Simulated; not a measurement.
# O6Bi2Ag2, r2SCAN: a self-consistent calculation at fixed positions

Program: an electronic-structure code (development build), plane waves with its own PAW datasets. The cell is strained, with displaced atoms. It was generated, and needn't be a real material.

## Input

Lengths are in Å, energies in eV and positions fractional. Keys for the starting density, mixing and convergence are left out.

```yaml
crystal:
  lattice:
    - [5.465405, 0.028128, 0.029643]
    - [-2.708342, 4.716076, -0.023345]
    - [0.011993, -3.162797, 5.194798]
  atoms:
    - { symbol: O, position: [0.558078, 0.473299, 0.767854] }
    - { symbol: O, position: [0.319974, 0.849369, 0.802875] }
    - { symbol: O, position: [0.932991, 0.218462, 0.776777] }
    - { symbol: O, position: [0.463183, 0.533328, 0.230106] }
    - { symbol: O, position: [0.682033, 0.142349, 0.205301] }
    - { symbol: O, position: [0.086096, 0.756097, 0.225452] }
    - { symbol: Bi, position: [0.336018, 0.665106, 0.014995] }
    - { symbol: Bi, position: [0.65795, 0.313176, 0.995524] }
    - { symbol: Ag, position: [0.137346, 0.255971, 0.407074] }
    - { symbol: Ag, position: [0.873808, 0.733071, 0.605299] }
kpoints:
  mp_grid: { grid: [4, 5, 4], shift: [0.5, 0.5, 0.0] }
magnetization:
  spin_polarized: false
scf:
  occupations: { method: fermi_dirac }
  lower_state_search: "off"
hamiltonian:
  pseudopotentials: { kind: paw }
  xc: r2scan
basis:
  ecutwfc: 500
```

## Result

- Free energy: -43430.8969 eV per cell, -4343.0897 eV per atom (its zero depends on the PAW datasets)
- Energy extrapolated to zero smearing: -43430.8839 eV per cell
- Valence electrons: 104
- k-points at the start of the run: 40
- Spin: not polarised

Electrons near each atom are the smooth valence density's integral over a sphere (radii in Å: O 0.95, Bi 1.40, Ag 1.40). The spheres may overlap, only waves up to 11 Å⁻¹ are summed, and the values aren't ionic charges.

| Atom | Electrons |
|---|---|
| O 1 | 5.67 |
| O 2 | 5.83 |
| O 3 | 5.72 |
| O 4 | 5.75 |
| O 5 | 5.84 |
| O 6 | 5.76 |
| Bi 7 | 13.55 |
| Bi 8 | 13.47 |
| Ag 9 | 17.92 |
| Ag 10 | 17.99 |

Long-wave Fourier components of the smooth valence density, as the integral over the cell of the density times exp(-iG·r), in electrons:

| h k l | d, Å | Re | Im |
|---|---|---|---|
| 0 0 1 | 5.189 | 2.73 | 0.19 |
| 1 0 0 | 4.556 | 4.59 | -0.81 |
| 0 1 -1 | 4.530 | 5.87 | 0.12 |
| 1 -1 0 | 4.495 | 5.54 | -0.50 |
| 1 -1 1 | 4.051 | -18.3 | 2.49 |
| 1 0 -1 | 4.043 | -15.3 | -1.15 |
| 0 1 0 | 4.035 | -13.7 | -0.22 |
| 1 0 1 | 3.022 | -33.8 | 2.18 |
| 0 1 -2 | 3.011 | -29.0 | -4.56 |
| 1 -1 -1 | 2.984 | -33.6 | 0.08 |
| 1 1 -1 | 2.744 | 25.7 | 2.15 |
| 2 -1 0 | 2.732 | 27.3 | -1.06 |
| 1 -2 1 | 2.719 | 24.6 | -4.87 |
| 1 -1 2 | 2.611 | -14.3 | 1.75 |

This state isn't known to be the ground state.
